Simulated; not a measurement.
# SbMnO3, HSE06: a self-consistent calculation at fixed positions

Program: an electronic-structure code (development build), plane waves with its own PAW datasets. The cell is a known structure type with other elements put in, at an estimated volume. It was generated, and needn't be a real material.

## Input

Lengths are in Å, energies in eV and positions fractional. Keys for the starting density, mixing and convergence are left out.

```yaml
crystal:
  lattice:
    - [3.77370364, 0.0, 0.0]
    - [0.0, 3.77370364, 0.0]
    - [0.0, 0.0, 3.77370364]
  atoms:
    - { symbol: Sb, position: [0.0, 0.0, 0.0] }
    - { symbol: Mn, position: [0.5, 0.5, 0.5], spin: 4.5 }
    - { symbol: O, position: [0.5, 0.5, 0.0] }
    - { symbol: O, position: [0.0, 0.5, 0.5] }
    - { symbol: O, position: [0.5, 0.0, 0.5] }
kpoints:
  mp_grid: { grid: [3, 3, 3], shift: [0, 0, 0] }
magnetization:
  spin_polarized: true
scf:
  occupations: { method: gaussian, width: 0.1029 }
hamiltonian:
  pseudopotentials: { kind: paw }
  xc: hse06
basis:
  ecutwfc: 420
```

## Result

The hybrid ran on the mesh above. Its free energy and density were then corrected to a 5×5×5 mesh, by adding the change that a PBE run showed between the two meshes.

- Free energy: -12085.9587 eV per cell, -2417.1917 eV per atom (its zero depends on the PAW datasets)
- Valence electrons: 48
- k-points at the start of the run: 4
- Spin: collinear
- Total spin moment of the cell: about 4.2 μB

Electrons near each atom are the smooth valence density's integral over a sphere (radii in Å: Sb 1.40, Mn 1.40, O 0.95). The spheres may overlap, only waves up to 11 Å⁻¹ are summed, and the values aren't ionic charges. The spin moments are the program's own, from other spheres that don't overlap.

| Atom | Electrons | Spin moment, μB |
|---|---|---|
| Sb 1 | 12.56 | 0.07 |
| Mn 2 | 16.02 | 3.29 |
| O 3 | 5.76 | 0.01 |
| O 4 | 5.76 | 0.01 |
| O 5 | 5.76 | 0.01 |

Long-wave Fourier components of the smooth valence density, as its integral over the cell times exp(-iG·r), in electrons:

| h k l | d, Å | Re | Im |
|---|---|---|---|
| 0 0 1 | 3.774 | -6.34 | 0.00 |
| 0 1 0 | 3.774 | -6.34 | 0.00 |
| 1 0 0 | 3.774 | -6.34 | 0.00 |
| 0 1 1 | 2.668 | 13.2 | 0.00 |
| 0 1 -1 | 2.668 | 13.2 | 0.00 |
| 1 0 1 | 2.668 | 13.2 | 0.00 |
| 1 0 -1 | 2.668 | 13.2 | 0.00 |
| 1 1 0 | 2.668 | 13.2 | 0.00 |
| 1 -1 0 | 2.668 | 13.2 | 0.00 |
| 1 1 1 | 2.179 | 8.57 | 0.00 |
| 1 1 -1 | 2.179 | 8.57 | 0.00 |
| 1 -1 1 | 2.179 | 8.57 | 0.00 |
| 1 -1 -1 | 2.179 | 8.57 | 0.00 |
| 0 0 2 | 1.887 | 20.9 | 0.00 |

This state isn't known to be the ground state.
